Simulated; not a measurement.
# Ge3Bi3La3, r2SCAN: a self-consistent calculation at fixed positions

Program: an electronic-structure code (development build), plane waves with its own PAW datasets. The cell is a known structure type with other elements put in, at an estimated volume. It was generated, and needn't be a real material.

## Input

Lengths are in Å, energies in eV and positions fractional. Keys for the starting density, mixing and convergence are left out.

```yaml
crystal:
  lattice:
    - [2.652712, 4.594628, 0.0]
    - [-2.652712, 4.594628, 0.0]
    - [0.0, 0.0, 11.615872]
  atoms:
    - { symbol: Ge, position: [0.0, 0.0, 0.0] }
    - { symbol: Bi, position: [0.0, 0.0, 0.29483] }
    - { symbol: Bi, position: [0.0, 0.0, 0.70517] }
    - { symbol: La, position: [0.3333, 0.3334, 0.5] }
    - { symbol: Bi, position: [0.6667, 0.6666, 0.0] }
    - { symbol: La, position: [0.3333, 0.3334, 0.16] }
    - { symbol: La, position: [0.3334, 0.3333, 0.84] }
    - { symbol: Ge, position: [0.6667, 0.6666, 0.36328] }
    - { symbol: Ge, position: [0.6666, 0.6667, 0.63672] }
kpoints:
  mp_grid: { grid: [4, 4, 2], shift: [0.0, 0.0, 0.5] }
magnetization:
  spin_polarized: false
scf:
  occupations: { method: fermi_dirac, width: 0.026 }
  lower_state_search: "off"
hamiltonian:
  pseudopotentials: { kind: paw }
  xc: r2scan
basis:
  ecutwfc: 500
```

## Result

- Free energy: -68939.2355 eV per cell, -7659.9151 eV per atom (its zero depends on the PAW datasets)
- Energy extrapolated to zero smearing: -68939.2251 eV per cell
- Valence electrons: 120
- k-points at the start of the run: 16
- Spin: not polarised

Electrons near each atom are the smooth valence density's integral over a sphere (radii in Å: Ge 1.40, Bi 1.40, La 1.40). The spheres may overlap, only waves up to 11 Å⁻¹ are summed, and the values aren't ionic charges.

| Atom | Electrons |
|---|---|
| Ge 1 | 12.69 |
| Bi 2 | 12.88 |
| Bi 3 | 12.87 |
| La 4 | 8.08 |
| Bi 5 | 12.87 |
| La 6 | 8.12 |
| La 7 | 8.12 |
| Ge 8 | 12.65 |
| Ge 9 | 12.65 |

Long-wave Fourier components of the smooth valence density, as its integral over the cell times exp(-iG·r), in electrons:

| h k l | d, Å | Re | Im |
|---|---|---|---|
| 0 0 1 | 11.616 | 2.91 | 0.00 |
| 0 0 2 | 5.808 | 1.47 | 0.00 |
| 1 0 0 | 4.595 | 6.63 | 12.5 |
| 0 1 0 | 4.595 | 6.63 | 12.5 |
| 1 1 0 | 4.595 | 6.64 | -12.5 |
| 0 1 1 | 4.272 | 7.32 | -4.08 |
| 0 1 -1 | 4.272 | 7.33 | -4.10 |
| 1 0 1 | 4.272 | 7.33 | -4.09 |
| 1 0 -1 | 4.272 | 7.33 | -4.08 |
| 1 1 1 | 4.272 | 7.33 | 4.09 |
| 1 1 -1 | 4.272 | 7.33 | 4.09 |
| 0 0 3 | 3.872 | 37.7 | 0.00 |
| 1 0 2 | 3.603 | -8.82 | 4.81 |
| 1 0 -2 | 3.603 | -8.82 | 4.80 |

This state isn't known to be the ground state.
